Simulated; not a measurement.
# Ni4H2, PBE +U with spin-orbit coupling: a self-consistent calculation at fixed positions

Program: an electronic-structure code (development build), plane waves with its own PAW datasets. The cell is a crystal's, with a point defect. It was generated, and needn't be a real material.

## Input

Lengths are in Å, energies in eV and positions fractional. Keys for the starting density, mixing and convergence are left out.

```yaml
crystal:
  lattice:
    - [3.886115, 2.206369, -0.012149]
    - [-1.335485, 2.275848, -0.010832]
    - [2.609728, -0.055719, 4.368185]
  atoms:
    - { symbol: Ni, position: [0.394785, 0.890314, 0.789904], spin: 2, spin_axis: [0.86961, 0.49373, -0.00272] }
    - { symbol: Ni, position: [0.950622, 0.404829, 0.810188], spin: 2, spin_axis: [0.86961, 0.49373, -0.00272] }
    - { symbol: H, position: [0.052617, 0.618429, 0.269632] }
    - { symbol: Ni, position: [0.526646, 0.182631, 0.263962], spin: 2, spin_axis: [0.86961, 0.49373, -0.00272] }
    - { symbol: H, position: [0.425362, 0.513893, 0.047234] }
    - { symbol: Ni, position: [0.965969, 0.966577, 0.030971], spin: 2, spin_axis: [0.86961, 0.49373, -0.00272] }
kpoints:
  mp_grid: { grid: [5, 7, 4], shift: [0.0, 0.0, 0.0] }
magnetization:
  noncollinear: true
  spin_orbit: true
scf:
  occupations: { method: fermi_dirac }
hamiltonian:
  pseudopotentials: { kind: paw_fr }
  xc: pbe
  hubbard:
    projectors: all-electron-ortho-atomic
    sites: [{ species: Ni, l: d, u_eff: 2.54 }]
total_charge: -1
basis:
  ecutwfc: 420
```

## Result

- Free energy: -23356.9329 eV per cell, -3892.8222 eV per atom (its zero depends on the PAW datasets)
- Energy extrapolated to zero smearing: -23356.8824 eV per cell
- Valence electrons: 75
- k-points at the start of the run: 140
- Spin: spinor wavefunctions
- Total spin moment of the cell: about (1.3, 0.5, -0.4) μB

Electrons near each atom are the smooth valence density's integral over a sphere (radii in Å: Ni 1.38, H 0.66). The spheres may overlap, only waves up to 11 Å⁻¹ are summed, and the values aren't ionic charges. The spin moments are the program's own, under a smooth weight round each atom that overlaps its neighbours', so an atom can show some of a neighbour's spin and they needn't add up to the total.

| Atom | Electrons | Spin moment (x, y, z), μB |
|---|---|---|
| Ni 1 | 19.34 | 0.26, 0.10, -0.08 |
| Ni 2 | 21.37 | 0.47, 0.17, -0.15 |
| H 3 | 0.60 | 0.03, 0.01, -0.01 |
| Ni 4 | 18.92 | 0.22, 0.08, -0.07 |
| H 5 | 0.66 | 0.05, 0.02, -0.01 |
| Ni 6 | 23.74 | 0.54, 0.20, -0.17 |

Eigenvalues of the Hubbard occupation matrices (spin and orbital together):

- Ni 1 3d: 0.74 0.89 0.91 0.92 0.92 0.93 0.94 0.94 0.95 0.96
- Ni 2 3d: 0.68 0.83 0.91 0.94 0.94 0.94 0.95 0.95 0.96 0.97
- Ni 4 3d: 0.78 0.90 0.90 0.92 0.92 0.93 0.94 0.94 0.95 0.96
- Ni 6 3d: 0.68 0.77 0.91 0.92 0.92 0.94 0.95 0.96 0.96 0.97

Long-wave Fourier components of the smooth valence density, as its integral over the cell times exp(-iG·r), in electrons:

| h k l | d, Å | Re | Im |
|---|---|---|---|
| 0 0 1 | 4.369 | 24.3 | 10.1 |
| 1 0 0 | 3.987 | 2.36 | 0.46 |
| 1 0 1 | 3.970 | 25.2 | 15.5 |
| 0 1 -1 | 2.531 | 21.3 | 10.1 |
| 0 1 0 | 2.520 | 15.7 | -7.44 |
| 1 0 -1 | 2.446 | 7.99 | -9.14 |
| 1 0 2 | 2.434 | 23.5 | 1.44 |
| 1 -1 1 | 2.286 | -7.73 | -14.7 |
| 1 1 0 | 2.258 | -1.81 | -3.88 |
| 2 0 1 | 2.234 | -6.33 | 8.73 |
| 0 0 2 | 2.184 | -18.8 | 10.8 |
| 1 -1 2 | 2.029 | 32.6 | -10.8 |
| 1 -1 0 | 2.022 | -16.2 | -5.50 |
| 1 1 -1 | 2.014 | -22.2 | 5.24 |

This state isn't known to be the ground state.
